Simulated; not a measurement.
# Mg2C2O6, PBE: a self-consistent calculation at fixed positions

Program: an electronic-structure code (development build), plane waves with its own PAW datasets. The cell is strained, with displaced atoms. It was generated, and needn't be a real material.

## Input

Lengths are in Å, energies in eV and positions fractional. Keys for the starting density, mixing and convergence are left out.

```yaml
crystal:
  lattice:
    - [4.587328, 0.045159, 0.077261]
    - [-2.254555, 4.048132, -0.030947]
    - [-2.196522, 1.343983, 5.12312]
  atoms:
    - { symbol: Mg, position: [0.007759, 0.001182, 0.987675] }
    - { symbol: Mg, position: [0.502599, 0.512555, 0.496706] }
    - { symbol: C, position: [0.23403, 0.722031, 0.759092] }
    - { symbol: C, position: [0.730196, 0.244579, 0.238948] }
    - { symbol: O, position: [0.514634, 0.749955, 0.736245] }
    - { symbol: O, position: [0.28554, 0.044308, 0.759166] }
    - { symbol: O, position: [0.961387, 0.449001, 0.761366] }
    - { symbol: O, position: [0.463579, 0.2334, 0.260539] }
    - { symbol: O, position: [0.735975, 0.959954, 0.257959] }
    - { symbol: O, position: [0.047226, 0.514084, 0.25814] }
kpoints:
  mp_grid: { grid: [5, 5, 4], shift: [0.5, 0.0, 0.5] }
magnetization:
  spin_polarized: false
scf:
  occupations: { method: fermi_dirac }
  lower_state_search: "off"
hamiltonian:
  pseudopotentials: { kind: paw }
  xc: pbe
basis:
  ecutwfc: 420
```

## Result

- Free energy: -7758.4010 eV per cell, -775.8401 eV per atom (its zero depends on the PAW datasets)
- Energy extrapolated to zero smearing: -7758.4010 eV per cell
- Valence electrons: 64
- k-points at the start of the run: 50
- Spin: not polarised

Electrons near each atom are the smooth valence density's integral over a sphere (radii in Å: Mg 1.40, C 1.06, O 0.95). The spheres may overlap, only waves up to 11 Å⁻¹ are summed, and the values aren't ionic charges.

| Atom | Electrons |
|---|---|
| Mg 1 | 9.31 |
| Mg 2 | 9.58 |
| C 3 | 5.61 |
| C 4 | 5.73 |
| O 5 | 6.01 |
| O 6 | 5.87 |
| O 7 | 5.99 |
| O 8 | 6.04 |
| O 9 | 6.00 |
| O 10 | 5.86 |

Long-wave Fourier components of the smooth valence density, as its integral over the cell times exp(-iG·r), in electrons:

| h k l | d, Å | Re | Im |
|---|---|---|---|
| 0 0 1 | 5.157 | -0.35 | 0.43 |
| 0 1 0 | 3.933 | 0.15 | -0.74 |
| 1 0 0 | 3.928 | -1.87 | -1.17 |
| 1 -1 -1 | 3.814 | -0.89 | -1.18 |
| 0 1 1 | 3.607 | 5.19 | -1.08 |
| 1 -1 0 | 3.566 | 2.90 | 1.51 |
| 1 0 -1 | 3.529 | 5.73 | -1.31 |
| 1 0 1 | 2.834 | 23.0 | -0.25 |
| 0 1 -1 | 2.799 | 21.7 | -0.97 |
| 1 -1 -2 | 2.731 | 22.1 | -1.42 |
| 0 0 2 | 2.579 | -14.2 | 2.96 |
| 1 -1 1 | 2.471 | -0.13 | -1.46 |
| 0 1 2 | 2.467 | 0.76 | 2.09 |
| 1 0 -2 | 2.418 | 0.67 | -1.32 |

This state isn't known to be the ground state.
